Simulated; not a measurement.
# RbCd4As3, a composed functional: a self-consistent calculation at fixed positions

Program: an electronic-structure code (development build), plane waves with its own PAW datasets. The cell matches entry 4326073 of the Crystallography Open Database, at 0.996 times its volume per atom.

## Input

Lengths are in Å, energies in eV and positions fractional. Keys for the starting density, mixing and convergence are left out.

```yaml
crystal:
  lattice:
    - [4.468906, 0.0, 0.0]
    - [-2.234453, 3.870189, 0.0]
    - [-2.234453, 1.290063, 12.298009]
  atoms:
    - { symbol: Rb, position: [0.5, 0.5, 0.5] }
    - { symbol: Cd, position: [0.08647, 0.91353, 0.25941] }
    - { symbol: Cd, position: [0.91353, 0.08647, 0.74059] }
    - { symbol: Cd, position: [0.30242, 0.69758, 0.90726] }
    - { symbol: Cd, position: [0.69758, 0.30242, 0.09274] }
    - { symbol: As, position: [0.231, 0.769, 0.693] }
    - { symbol: As, position: [0.769, 0.231, 0.307] }
    - { symbol: As, position: [0.0, 0.0, 0.0] }
kpoints:
  mp_grid: { grid: [3, 3, 1], shift: [0, 0, 0] }
magnetization:
  spin_polarized: false
scf:
  occupations: { method: cold, width: 0.1208 }
hamiltonian:
  pseudopotentials: { kind: paw }
  xc:
    exchange: pbe
    correlation: pbe
    exx: { coeff: 0.194, omega: 0.288 }
basis:
  ecutwfc: 420
```

## Result

The hybrid ran on the mesh above. Its free energy and density were then corrected to a 5×5×2 mesh, by adding the change that a PBE run showed between the two meshes.

- Free energy: -50871.6806 eV per cell, -6358.9601 eV per atom (its zero depends on the PAW datasets)
- Valence electrons: 134
- k-points at the start of the run: 4
- Spin: not polarised

Electrons near each atom are the smooth valence density's integral over a sphere (radii in Å: Rb 1.40, Cd 1.40, As 1.40). The spheres may overlap, only waves up to 11 Å⁻¹ are summed, and the values aren't ionic charges.

| Atom | Electrons |
|---|---|
| Rb 1 | 7.47 |
| Cd 2 | 18.78 |
| Cd 3 | 18.78 |
| Cd 4 | 18.71 |
| Cd 5 | 18.71 |
| As 6 | 14.14 |
| As 7 | 14.14 |
| As 8 | 14.06 |

Long-wave Fourier components of the smooth valence density, as its integral over the cell times exp(-iG·r), in electrons:

| h k l | d, Å | Re | Im |
|---|---|---|---|
| 0 0 1 | 12.298 | 26.0 | 0.00 |
| 0 0 2 | 6.149 | -21.4 | 0.00 |
| 0 0 3 | 4.099 | 27.4 | 0.00 |
| 0 1 0 | 3.849 | 25.4 | 0.00 |
| 1 0 0 | 3.849 | 25.4 | 0.00 |
| 1 -1 -1 | 3.849 | 25.4 | 0.00 |
| 0 1 1 | 3.788 | -15.5 | 0.00 |
| 1 0 -1 | 3.788 | -15.5 | 0.00 |
| 1 -1 0 | 3.788 | -15.5 | 0.00 |
| 0 1 -1 | 3.569 | 26.8 | 0.00 |
| 1 0 1 | 3.569 | 26.8 | 0.00 |
| 1 -1 -2 | 3.569 | 26.8 | 0.00 |
| 0 1 2 | 3.427 | -37.2 | 0.00 |
| 1 0 -2 | 3.427 | -37.2 | 0.00 |

This state isn't known to be the ground state.
